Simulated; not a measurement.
# Pd2Br4, PBE: a self-consistent calculation at fixed positions

Program: an electronic-structure code (development build), plane waves with its own PAW datasets. The cell is a known structure type with other elements put in, at an estimated volume. It was generated, and needn't be a real material.

## Input

Lengths are in Å, energies in eV and positions fractional. Keys for the starting density, mixing and convergence are left out.

```yaml
crystal:
  lattice:
    - [3.978215, 0.0, 0.0]
    - [0.0, 3.487464, 0.0]
    - [0.0, 0.0, 11.48566]
  atoms:
    - { symbol: Pd, position: [0.0, 0.5, 0.0] }
    - { symbol: Pd, position: [0.5, 0.0, 0.5] }
    - { symbol: Br, position: [0.173, 0.0, 0.132] }
    - { symbol: Br, position: [0.327, 0.5, 0.632] }
    - { symbol: Br, position: [0.673, 0.5, 0.368] }
    - { symbol: Br, position: [0.827, 0.0, 0.868] }
kpoints:
  mp_grid: { grid: [5, 5, 2], shift: [0.5, 0.0, 0.5] }
magnetization:
  spin_polarized: false
scf:
  occupations: { method: gaussian, width: 0.0207 }
  lower_state_search: "off"
hamiltonian:
  pseudopotentials: { kind: paw }
  xc: pbe
basis:
  ecutwfc: 420
```

## Result

- Free energy: -25080.1263 eV per cell, -4180.0211 eV per atom (its zero depends on the PAW datasets)
- Energy extrapolated to zero smearing: -25080.1263 eV per cell
- Valence electrons: 64
- k-points at the start of the run: 9
- Spin: not polarised

Electrons near each atom are the smooth valence density's integral over a sphere (radii in Å: Pd 1.40, Br 1.40). The spheres may overlap, only waves up to 11 Å⁻¹ are summed, and the values aren't ionic charges.

| Atom | Electrons |
|---|---|
| Pd 1 | 17.43 |
| Pd 2 | 17.43 |
| Br 3 | 6.16 |
| Br 4 | 6.16 |
| Br 5 | 6.16 |
| Br 6 | 6.16 |

Long-wave Fourier components of the smooth valence density, as the integral over the cell of the density times exp(-iG·r), in electrons:

| h k l | d, Å | Re | Im |
|---|---|---|---|
| 0 0 2 | 5.743 | 29.7 | 0.00 |
| 1 0 1 | 3.759 | 31.6 | 0.00 |
| 1 0 -1 | 3.759 | 31.6 | 0.00 |
| 0 1 1 | 3.337 | -15.9 | 0.00 |
| 0 1 -1 | 3.337 | -15.9 | 0.00 |
| 1 0 2 | 3.270 | -11.2 | 0.00 |
| 1 0 -2 | 3.270 | 11.2 | 0.00 |
| 0 0 4 | 2.871 | 12.2 | 0.00 |
| 1 0 3 | 2.759 | 18.0 | 0.00 |
| 1 0 -3 | 2.759 | 18.0 | 0.00 |
| 1 1 0 | 2.623 | -16.8 | 0.00 |
| 1 -1 0 | 2.623 | -16.8 | 0.00 |
| 0 1 3 | 2.578 | -27.0 | 0.00 |
| 0 1 -3 | 2.578 | -27.0 | 0.00 |

This state isn't known to be the ground state.
